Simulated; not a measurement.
# Nb2Fe2S6, PBE +U: a self-consistent calculation at fixed positions

Program: an electronic-structure code (development build), plane waves with its own PAW datasets. The cell is a known structure type with other elements put in, at an estimated volume. It was generated, and needn't be a real material.

## Input

Lengths are in Å, energies in eV and positions fractional. Keys for the starting density, mixing and convergence are left out.

```yaml
crystal:
  lattice:
    - [3.07017038, 5.31769084, 0.0]
    - [-3.07017038, 5.31769084, 0.0]
    - [0.0, -3.54512356, 5.48886398]
  symmetry: { detect: false, time_reversal: true }
  atoms:
    - { symbol: Nb, position: [0.2105, 0.2105, 0.6315], spin: 1.0 }
    - { symbol: Nb, position: [0.7105, 0.7105, 0.1315], spin: 1.0 }
    - { symbol: Fe, position: [0.0, 0.0, 0.0], spin: 4.0 }
    - { symbol: Fe, position: [0.5, 0.5, 0.5], spin: -4.0 }
    - { symbol: S, position: [0.1205, 0.3997, 0.3135] }
    - { symbol: S, position: [0.7933, 0.1205, 0.3135] }
    - { symbol: S, position: [0.3997, 0.7933, 0.3135] }
    - { symbol: S, position: [0.2933, 0.8997, 0.8135] }
    - { symbol: S, position: [0.8997, 0.6205, 0.8135] }
    - { symbol: S, position: [0.6205, 0.2933, 0.8135] }
kpoints:
  mp_grid: { grid: [4, 4, 4], shift: [0.0, 0.0, 0.5] }
magnetization:
  spin_polarized: true
scf:
  occupations: { method: fermi_dirac }
  lower_state_search: "off"
hamiltonian:
  pseudopotentials: { kind: paw }
  xc: pbe
  hubbard:
    projectors: all-electron-ortho-atomic
    sites: [{ l: d, u_eff: 1.98, site: 2 }, { l: d, u_eff: 1.98, site: 3 }]
basis:
  ecutwfc: 420
```

## Result

- Free energy: -23481.2189 eV per cell, -2348.1219 eV per atom (its zero depends on the PAW datasets)
- Energy extrapolated to zero smearing: -23481.1013 eV per cell
- Valence electrons: 94
- k-points at the start of the run: 32
- Spin: collinear
- Total spin moment of the cell: about 0.0 μB

Electrons near each atom are the smooth valence density's integral over a sphere (radii in Å: Nb 1.40, Fe 1.40, S 1.32). The spheres may overlap, only waves up to 11 Å⁻¹ are summed, and the values aren't ionic charges. The spin moments are the program's own, from other spheres that don't overlap.

| Atom | Electrons | Spin moment, μB |
|---|---|---|
| Nb 1 | 11.34 | -0.04 |
| Nb 2 | 11.34 | 0.05 |
| Fe 3 | 15.56 | 3.04 |
| Fe 4 | 15.56 | -3.04 |
| S 5 | 5.51 | 0.00 |
| S 6 | 5.51 | 0.01 |
| S 7 | 5.51 | -0.01 |
| S 8 | 5.51 | 0.01 |
| S 9 | 5.51 | 0.00 |
| S 10 | 5.51 | -0.01 |

Long-wave Fourier components of the smooth valence density, as its integral over the cell times exp(-iG·r), in electrons:

| h k l | d, Å | Re | Im |
|---|---|---|---|
| 1 1 0 | 4.467 | 12.3 | -11.3 |
| 0 1 -1 | 4.467 | 12.3 | 11.3 |
| 1 0 -1 | 4.467 | 12.3 | 11.3 |
| 0 1 1 | 3.255 | 29.5 | 11.9 |
| 1 0 1 | 3.255 | 29.5 | 11.9 |
| 1 1 -2 | 3.255 | 29.5 | -11.9 |
| 1 -1 0 | 3.070 | 28.8 | 0.00 |
| 1 2 -1 | 3.070 | 28.8 | 0.00 |
| 2 1 -1 | 3.070 | 28.8 | 0.00 |
| 0 1 -2 | 2.800 | -0.09 | -0.01 |
| 1 0 -2 | 2.800 | 0.09 | 0.01 |
| 0 0 2 | 2.744 | 11.3 | -2.50 |
| 1 2 0 | 2.679 | 9.76 | -4.07 |
| 2 1 0 | 2.679 | -9.76 | 4.07 |

This state isn't known to be the ground state.
